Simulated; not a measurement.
# SiCe3In, a composed functional: a self-consistent calculation at fixed positions

Program: an electronic-structure code (development build), plane waves with its own PAW datasets. The cell is a known structure type with other elements put in, at an estimated volume. It was generated, and needn't be a real material.

## Input

Lengths are in Å, energies in eV and positions fractional. Keys for the starting density, mixing and convergence are left out.

```yaml
crystal:
  lattice:
    - [5.229181, 0.0, 0.0]
    - [0.0, 5.229181, 0.0]
    - [0.0, 0.0, 5.229181]
  atoms:
    - { symbol: Si, position: [0.5, 0.5, 0.5] }
    - { symbol: Ce, position: [0.5, 0.5, 0.0] }
    - { symbol: Ce, position: [0.0, 0.5, 0.5] }
    - { symbol: Ce, position: [0.5, 0.0, 0.5] }
    - { symbol: In, position: [0.0, 0.0, 0.0] }
kpoints:
  mp_grid: { grid: [2, 2, 2], shift: [0, 0, 0] }
magnetization:
  spin_polarized: false
scf:
  occupations: { method: cold, width: 0.0159 }
hamiltonian:
  pseudopotentials: { kind: paw }
  xc: { preset: r2scan0, exx: 0.21 }
basis:
  ecutwfc: 500
```

## Result

The hybrid ran on the mesh above. Its free energy and density were then corrected to a 4×4×4 mesh, by adding the change that an r2SCAN run showed between the two meshes.

- Free energy: -26015.9651 eV per cell, -5203.1930 eV per atom (its zero depends on the PAW datasets)
- Valence electrons: 53
- Spin: not polarised

Electrons near each atom are the smooth valence density's integral over a sphere (radii in Å: Si 1.40, Ce 1.40, In 1.40). The spheres may overlap, only waves up to 11 Å⁻¹ are summed, and the values aren't ionic charges.

| Atom | Electrons |
|---|---|
| Si 1 | 4.16 |
| Ce 2 | 9.35 |
| Ce 3 | 9.35 |
| Ce 4 | 9.35 |
| In 5 | 11.38 |

Long-wave Fourier components of the smooth valence density, as its integral over the cell times exp(-iG·r), in electrons:

| h k l | d, Å | Re | Im |
|---|---|---|---|
| 0 0 1 | 5.229 | -0.61 | 0.00 |
| 0 1 0 | 5.229 | -0.61 | 0.00 |
| 1 0 0 | 5.229 | -0.61 | 0.00 |
| 0 1 1 | 3.698 | 4.89 | 0.00 |
| 0 1 -1 | 3.698 | 4.89 | 0.00 |
| 1 0 1 | 3.698 | 4.89 | 0.00 |
| 1 0 -1 | 3.698 | 4.89 | 0.00 |
| 1 1 0 | 3.698 | 4.89 | 0.00 |
| 1 -1 0 | 3.698 | 4.89 | 0.00 |
| 1 1 1 | 3.019 | 19.9 | 0.00 |
| 1 1 -1 | 3.019 | 19.8 | 0.00 |
| 1 -1 1 | 3.019 | 19.8 | 0.00 |
| 1 -1 -1 | 3.019 | 19.8 | 0.00 |
| 0 0 2 | 2.615 | 17.2 | 0.00 |

This state isn't known to be the ground state.
